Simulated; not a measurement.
# Ge2, r2SCAN: a self-consistent calculation at fixed positions

Program: an electronic-structure code (development build), plane waves with its own PAW datasets. The cell is a known structure type with other elements put in, at an estimated volume. It was generated, and needn't be a real material.

## Input

Lengths are in Å, energies in eV and positions fractional. Keys for the starting density, mixing and convergence are left out.

```yaml
crystal:
  lattice:
    - [0.0, 0.0, 2.792603]
    - [2.559485, -2.559485, 1.396302]
    - [2.559485, 2.559485, -1.396302]
  atoms:
    - { symbol: Ge, position: [0.0, 0.0, 0.0] }
    - { symbol: Ge, position: [0.75, 0.5, 0.5] }
kpoints:
  mp_grid: { grid: [7, 5, 5], shift: [0.0, 0.0, 0.0] }
magnetization:
  spin_polarized: false
scf:
  occupations: { method: fermi_dirac }
  lower_state_search: "off"
hamiltonian:
  pseudopotentials: { kind: paw }
  xc: r2scan
basis:
  ecutwfc: 500
```

## Result

- Free energy: -8605.1329 eV per cell, -4302.5665 eV per atom (its zero depends on the PAW datasets)
- Energy extrapolated to zero smearing: -8605.1205 eV per cell
- Valence electrons: 28
- k-points at the start of the run: 54
- Spin: not polarised

Electrons near each atom are the smooth valence density's integral over a sphere (radii in Å: Ge 1.40). The spheres may overlap, only waves up to 11 Å⁻¹ are summed, and the values aren't ionic charges.

| Atom | Electrons |
|---|---|
| Ge 1 | 12.94 |
| Ge 2 | 12.94 |

Long-wave Fourier components of the smooth valence density, as its integral over the cell times exp(-iG·r), in electrons:

| h k l | d, Å | Re | Im |
|---|---|---|---|
| 0 1 1 | 2.559 | 17.5 | 0.00 |
| 0 1 -1 | 2.559 | 17.5 | 0.00 |
| 1 0 0 | 2.451 | 8.50 | 8.50 |
| 1 0 -1 | 2.451 | 8.51 | -8.51 |
| 1 1 0 | 2.451 | 8.51 | -8.51 |
| 1 1 -1 | 2.451 | 8.50 | 8.50 |
| 0 0 2 | 1.810 | 13.3 | 0.00 |
| 0 2 0 | 1.810 | 13.3 | 0.00 |
| 1 0 -2 | 1.770 | 6.53 | 6.53 |
| 1 1 -2 | 1.770 | 6.53 | -6.53 |
| 1 0 1 | 1.770 | 6.52 | -6.52 |
| 1 1 1 | 1.770 | 6.53 | 6.53 |
| 1 2 0 | 1.770 | 6.53 | 6.53 |
| 1 2 -1 | 1.770 | 6.53 | -6.53 |

This state isn't known to be the ground state.
